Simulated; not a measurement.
# Rh4Ge4, r2SCAN: a self-consistent calculation at fixed positions

Program: an electronic-structure code (development build), plane waves with its own PAW datasets. The cell is strained, with displaced atoms. It was generated, and needn't be a real material.

## Input

Lengths are in Å, energies in eV and positions fractional. Keys for the starting density, mixing and convergence are left out.

```yaml
crystal:
  lattice:
    - [6.570475, -0.036506, -0.067266]
    - [-0.032112, 5.635905, 0.139155]
    - [-0.033737, 0.079343, 3.235255]
  atoms:
    - { symbol: Rh, position: [0.260028, 0.023961, 0.26482] }
    - { symbol: Rh, position: [0.8059, 0.0189, 0.789364] }
    - { symbol: Rh, position: [0.707133, 0.555027, 0.76999] }
    - { symbol: Rh, position: [0.25426, 0.514439, 0.207336] }
    - { symbol: Ge, position: [0.577823, 0.209616, 0.214409] }
    - { symbol: Ge, position: [0.431213, 0.856702, 0.826317] }
    - { symbol: Ge, position: [0.054984, 0.310608, 0.773038] }
    - { symbol: Ge, position: [0.940941, 0.699164, 0.208213] }
kpoints:
  mp_grid: { grid: [3, 3, 6], shift: [0.0, 0.0, 0.5] }
magnetization:
  spin_polarized: false
scf:
  occupations: { method: gaussian, width: 0.1391 }
  lower_state_search: "off"
hamiltonian:
  pseudopotentials: { kind: paw }
  xc: r2scan
basis:
  ecutwfc: 500
```

## Result

- Free energy: -42874.5689 eV per cell, -5359.3211 eV per atom (its zero depends on the PAW datasets)
- Energy extrapolated to zero smearing: -42874.5561 eV per cell
- Valence electrons: 124
- k-points at the start of the run: 27
- Spin: not polarised

Electrons near each atom are the smooth valence density's integral over a sphere (radii in Å: Rh 1.40, Ge 1.40). The spheres may overlap, only waves up to 11 Å⁻¹ are summed, and the values aren't ionic charges.

| Atom | Electrons |
|---|---|
| Rh 1 | 16.88 |
| Rh 2 | 16.63 |
| Rh 3 | 16.57 |
| Rh 4 | 16.62 |
| Ge 5 | 13.42 |
| Ge 6 | 13.85 |
| Ge 7 | 13.50 |
| Ge 8 | 13.61 |

Long-wave Fourier components of the smooth valence density, as its integral over the cell times exp(-iG·r), in electrons:

| h k l | d, Å | Re | Im |
|---|---|---|---|
| 1 0 0 | 6.569 | 0.86 | -0.50 |
| 0 1 0 | 5.631 | 2.95 | 0.39 |
| 1 -1 0 | 4.297 | -6.59 | -1.11 |
| 1 1 0 | 4.253 | -11.1 | -0.92 |
| 2 0 0 | 3.285 | -14.2 | 3.35 |
| 0 0 1 | 3.232 | 17.2 | -0.64 |
| 1 0 -1 | 2.923 | 24.0 | -1.02 |
| 1 0 1 | 2.877 | -27.0 | 3.92 |
| 0 1 1 | 2.864 | -1.52 | 5.28 |
| 2 -1 0 | 2.850 | 22.8 | 17.1 |
| 2 1 0 | 2.824 | -20.8 | 13.1 |
| 0 2 0 | 2.815 | 13.0 | -8.32 |
| 0 1 -1 | 2.745 | 0.60 | 0.65 |
| 1 -1 -1 | 2.648 | 25.1 | -1.43 |

This state isn't known to be the ground state.
